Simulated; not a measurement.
# Mg2F6Ti2, PBEsol: a self-consistent calculation at fixed positions

Program: an electronic-structure code (development build), plane waves with its own PAW datasets. The cell is a known structure type with other elements put in, at an estimated volume. It was generated, and needn't be a real material.

## Input

Lengths are in Å, energies in eV and positions fractional. Keys for the starting density, mixing and convergence are left out.

```yaml
crystal:
  lattice:
    - [3.79495314, 0.0, 3.79495314]
    - [0.0, 3.79495314, 0.0]
    - [3.79495314, 0.0, -3.79495314]
  atoms:
    - { symbol: Mg, position: [0.0, 0.0, 0.0] }
    - { symbol: Mg, position: [0.5, 0.0, 0.5] }
    - { symbol: F, position: [0.25, 0.5, 0.75] }
    - { symbol: F, position: [0.75, 0.5, 0.25] }
    - { symbol: F, position: [0.0, 0.0, 0.5] }
    - { symbol: F, position: [0.5, 0.0, 0.0] }
    - { symbol: F, position: [0.25, 0.5, 0.25] }
    - { symbol: F, position: [0.75, 0.5, 0.75] }
    - { symbol: Ti, position: [0.0, 0.5, 0.5] }
    - { symbol: Ti, position: [0.5, 0.5, 0.0] }
kpoints:
  mp_grid: { grid: [4, 5, 4], shift: [0.5, 0.0, 0.5] }
magnetization:
  spin_polarized: false
scf:
  occupations: { method: fermi_dirac }
hamiltonian:
  pseudopotentials: { kind: paw }
  xc: pbesol
basis:
  ecutwfc: 420
```

## Result

- Free energy: -13577.0961 eV per cell, -1357.7096 eV per atom (its zero depends on the PAW datasets)
- Energy extrapolated to zero smearing: -13576.9557 eV per cell
- Valence electrons: 86
- k-points at the start of the run: 9
- Spin: not polarised

Electrons near each atom are the smooth valence density's integral over a sphere (radii in Å: Mg 1.40, F 0.96, Ti 1.40). The spheres may overlap, only waves up to 11 Å⁻¹ are summed, and the values aren't ionic charges.

| Atom | Electrons |
|---|---|
| Mg 1 | 8.89 |
| Mg 2 | 8.89 |
| F 3 | 6.81 |
| F 4 | 6.81 |
| F 5 | 6.81 |
| F 6 | 6.81 |
| F 7 | 6.81 |
| F 8 | 6.81 |
| Ti 9 | 12.55 |
| Ti 10 | 12.55 |

Long-wave Fourier components of the smooth valence density, as its integral over the cell times exp(-iG·r), in electrons:

| h k l | d, Å | Re | Im |
|---|---|---|---|
| 1 0 1 | 3.795 | -13.4 | 0.00 |
| 0 1 0 | 3.795 | -13.4 | 0.00 |
| 1 0 -1 | 3.795 | -13.4 | 0.00 |
| 1 1 1 | 2.683 | 16.7 | 0.00 |
| 1 -1 1 | 2.683 | 16.7 | 0.00 |
| 2 0 0 | 2.683 | 16.7 | 0.00 |
| 0 0 2 | 2.683 | 16.7 | 0.00 |
| 1 1 -1 | 2.683 | 16.7 | 0.00 |
| 1 -1 -1 | 2.683 | 16.7 | 0.00 |
| 0 1 2 | 2.191 | 27.3 | 0.00 |
| 0 1 -2 | 2.191 | 27.3 | 0.00 |
| 2 1 0 | 2.191 | 27.3 | 0.00 |
| 2 -1 0 | 2.191 | 27.3 | 0.00 |
| 2 0 2 | 1.897 | 42.8 | 0.00 |

This state isn't known to be the ground state.
